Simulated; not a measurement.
# Cr6Tb2, PBE: a self-consistent calculation at fixed positions

Program: an electronic-structure code (development build), plane waves with its own PAW datasets. The cell is a known structure type with other elements put in, at an estimated volume. It was generated, and needn't be a real material.

## Input

Lengths are in Å, energies in eV and positions fractional. Keys for the starting density, mixing and convergence are left out.

```yaml
crystal:
  lattice:
    - [3.03870964, 4.7873969, 0.0]
    - [3.03870964, -4.7873969, 0.0]
    - [0.0, 0.0, -4.23403138]
  atoms:
    - { symbol: Cr, position: [0.3079, 0.1179, 0.75], spin: 3.0 }
    - { symbol: Cr, position: [0.6921, 0.8821, 0.25], spin: -3.0 }
    - { symbol: Cr, position: [0.1179, 0.3079, 0.25], spin: 3.0 }
    - { symbol: Cr, position: [0.8821, 0.6921, 0.75], spin: -3.0 }
    - { symbol: Cr, position: [0.8249, 0.1751, 0.75], spin: 3.0 }
    - { symbol: Cr, position: [0.1751, 0.8249, 0.25], spin: -3.0 }
    - { symbol: Tb, position: [0.3679, 0.6321, 0.75], spin: 6.0 }
    - { symbol: Tb, position: [0.6321, 0.3679, 0.25], spin: -6.0 }
kpoints:
  mp_grid: { grid: [4, 4, 4], shift: [0.5, 0.5, 0.5] }
magnetization:
  spin_polarized: true
scf:
  occupations: { method: fermi_dirac, width: 0.0132 }
hamiltonian:
  pseudopotentials: { kind: paw }
  xc: pbe
basis:
  ecutwfc: 420
```

## Result

- Free energy: -40148.3590 eV per cell, -5018.5449 eV per atom (its zero depends on the PAW datasets)
- Energy extrapolated to zero smearing: -40148.3555 eV per cell
- Valence electrons: 122
- k-points at the start of the run: 16
- Spin: collinear
- Total spin moment of the cell: about -4.3 μB

Electrons near each atom are the smooth valence density's integral over a sphere (radii in Å: Cr 1.40, Tb 1.40). The spheres may overlap, only waves up to 11 Å⁻¹ are summed, and the values aren't ionic charges. The spin moments are the program's own, from other spheres that don't overlap.

| Atom | Electrons | Spin moment, μB |
|---|---|---|
| Cr 1 | 13.52 | -2.13 |
| Cr 2 | 13.52 | -2.17 |
| Cr 3 | 13.52 | -2.17 |
| Cr 4 | 13.52 | -2.13 |
| Cr 5 | 13.48 | 2.35 |
| Cr 6 | 13.48 | 2.28 |
| Tb 7 | 17.21 | 6.03 |
| Tb 8 | 17.21 | -6.03 |

Long-wave Fourier components of the smooth valence density, as its integral over the cell times exp(-iG·r), in electrons:

| h k l | d, Å | Re | Im |
|---|---|---|---|
| 0 1 0 | 5.131 | -0.96 | 0.00 |
| 1 0 0 | 5.131 | -0.96 | 0.00 |
| 1 -1 0 | 4.787 | 0.80 | 0.00 |
| 0 1 1 | 3.266 | -5.63 | 0.00 |
| 0 1 -1 | 3.266 | 5.63 | 0.00 |
| 1 0 1 | 3.266 | 5.63 | 0.00 |
| 1 0 -1 | 3.266 | -5.63 | 0.00 |
| 1 -1 1 | 3.172 | -3.46 | 0.00 |
| 1 -1 -1 | 3.172 | 3.46 | 0.00 |
| 1 1 0 | 3.039 | 8.32 | 0.00 |
| 1 -2 0 | 2.826 | -2.22 | 0.00 |
| 2 -1 0 | 2.826 | -2.22 | 0.00 |
| 0 2 0 | 2.566 | -22.6 | 0.00 |
| 2 0 0 | 2.566 | -22.6 | 0.00 |

This state isn't known to be the ground state. An open f shell has many self-consistent states, and a run often ends in a higher one.
